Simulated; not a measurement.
# Te4NiAl2, PBE: a self-consistent calculation at fixed positions

Program: an electronic-structure code (development build), plane waves with its own PAW datasets. The cell is a known structure type with other elements put in, then strained and with its atoms displaced. It was generated, and needn't be a real material.

## Input

Lengths are in Å, energies in eV and positions fractional. Keys for the starting density, mixing and convergence are left out.

```yaml
crystal:
  lattice:
    - [0.055869, 5.771354, -0.142439]
    - [5.669378, 0.055869, 0.037063]
    - [2.82498, 3.058278, -6.019677]
  atoms:
    - { symbol: Te, position: [0.371626, 0.390547, 0.741834] }
    - { symbol: Te, position: [0.61862, 0.155243, 0.241231] }
    - { symbol: Te, position: [0.838187, 0.828513, 0.77026] }
    - { symbol: Te, position: [0.11957, 0.637255, 0.262346] }
    - { symbol: Ni, position: [0.016848, 0.977386, 0.024774] }
    - { symbol: Al, position: [0.742265, 0.24463, 0.543845] }
    - { symbol: Al, position: [0.477685, 0.480779, 0.003679] }
kpoints:
  mp_grid: { grid: [4, 4, 3], shift: [0.5, 0.0, 0.0] }
magnetization:
  spin_polarized: false
scf:
  occupations: { method: fermi_dirac }
  lower_state_search: "off"
hamiltonian:
  pseudopotentials: { kind: paw }
  xc: pbe
basis:
  ecutwfc: 420
```

## Result

- Free energy: -34834.5006 eV per cell, -4976.3572 eV per atom (its zero depends on the PAW datasets)
- Energy extrapolated to zero smearing: -34834.3865 eV per cell
- Valence electrons: 88
- k-points at the start of the run: 24
- Spin: not polarised

Electrons near each atom are the smooth valence density's integral over a sphere (radii in Å: Te 1.40, Ni 1.38, Al 1.40). The spheres may overlap, only waves up to 11 Å⁻¹ are summed, and the values aren't ionic charges.

| Atom | Electrons |
|---|---|
| Te 1 | 14.35 |
| Te 2 | 14.22 |
| Te 3 | 14.29 |
| Te 4 | 14.30 |
| Ni 5 | 17.57 |
| Al 6 | 2.33 |
| Al 7 | 2.62 |

Long-wave Fourier components of the smooth valence density, as its integral over the cell times exp(-iG·r), in electrons:

| h k l | d, Å | Re | Im |
|---|---|---|---|
| 0 0 1 | 5.961 | 17.2 | -2.18 |
| 1 0 1 | 5.293 | 12.1 | -5.08 |
| 0 1 0 | 5.146 | 9.37 | 2.84 |
| 1 0 0 | 5.093 | 12.1 | 1.29 |
| 0 1 1 | 5.092 | 13.2 | -1.08 |
| 1 1 1 | 4.083 | 15.9 | -8.06 |
| 1 -1 0 | 4.002 | 15.0 | -7.02 |
| 1 1 2 | 3.409 | 15.9 | -45.3 |
| 1 -1 1 | 3.392 | 11.6 | 35.0 |
| 1 0 2 | 3.350 | 13.5 | -2.34 |
| 1 1 0 | 3.330 | 13.3 | 40.1 |
| 0 1 -1 | 3.275 | 17.6 | 7.16 |
| 1 -1 -1 | 3.258 | 20.3 | -40.9 |
| 0 1 2 | 3.233 | 11.9 | -4.04 |

This state isn't known to be the ground state.
